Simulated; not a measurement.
# Cl6, r2SCAN: a self-consistent calculation at fixed positions

Program: an electronic-structure code (development build), plane waves with its own PAW datasets. The cell is a crystal's, with a point defect. It was generated, and needn't be a real material.

## Input

Lengths are in Å, energies in eV and positions fractional. Keys for the starting density, mixing and convergence are left out.

```yaml
crystal:
  lattice:
    - [3.076884, 5.326116, 0.004662]
    - [-3.083238, 5.329785, 0.002811]
    - [-3.079429, 1.781755, 5.623349]
  atoms:
    - { symbol: Cl, position: [0.306197, 0.864438, 0.174121] }
    - { symbol: Cl, position: [0.837811, 0.040843, 0.332285] }
    - { symbol: Cl, position: [0.059851, 0.539622, 0.253048] }
    - { symbol: Cl, position: [0.593251, 0.232409, 0.7641] }
    - { symbol: Cl, position: [0.173849, 0.88258, 0.750147] }
    - { symbol: Cl, position: [0.879307, 0.487076, 0.739906] }
kpoints:
  mp_grid: { grid: [4, 4, 3], shift: [0.0, 0.0, 0.5] }
magnetization:
  spin_polarized: false
scf:
  occupations: { method: fermi_dirac, width: 0.0155 }
  lower_state_search: "off"
hamiltonian:
  pseudopotentials: { kind: paw }
  xc: r2scan
basis:
  ecutwfc: 500
```

## Result

- Free energy: -6495.4684 eV per cell, -1082.5781 eV per atom (its zero depends on the PAW datasets)
- Energy extrapolated to zero smearing: -6495.4620 eV per cell
- Valence electrons: 42
- k-points at the start of the run: 26
- Spin: not polarised

Electrons near each atom are the smooth valence density's integral over a sphere (radii in Å: Cl 1.28). The spheres may overlap, only waves up to 11 Å⁻¹ are summed, and the values aren't ionic charges.

| Atom | Electrons |
|---|---|
| Cl 1 | 5.82 |
| Cl 2 | 5.83 |
| Cl 3 | 5.85 |
| Cl 4 | 5.83 |
| Cl 5 | 5.82 |
| Cl 6 | 5.82 |

Long-wave Fourier components of the smooth valence density, as its integral over the cell times exp(-iG·r), in electrons:

| h k l | d, Å | Re | Im |
|---|---|---|---|
| 0 0 1 | 5.623 | -0.17 | 1.35 |
| 0 1 1 | 5.088 | 5.45 | -1.10 |
| 1 0 0 | 5.084 | 7.87 | -0.53 |
| 1 1 0 | 5.079 | 5.94 | 1.11 |
| 0 1 0 | 4.509 | 2.45 | 1.70 |
| 1 1 1 | 4.507 | 2.90 | -0.66 |
| 1 0 -1 | 4.503 | 1.33 | -0.52 |
| 1 0 1 | 3.309 | -5.13 | -5.97 |
| 0 1 2 | 3.309 | 4.60 | 0.80 |
| 1 1 -1 | 3.304 | -2.51 | -4.23 |
| 1 -1 -1 | 3.080 | -12.3 | -2.02 |
| 1 2 1 | 3.079 | -4.61 | -0.72 |
| 2 1 0 | 3.075 | -8.64 | -2.83 |
| 1 1 2 | 2.852 | -6.96 | 0.55 |

This state isn't known to be the ground state.
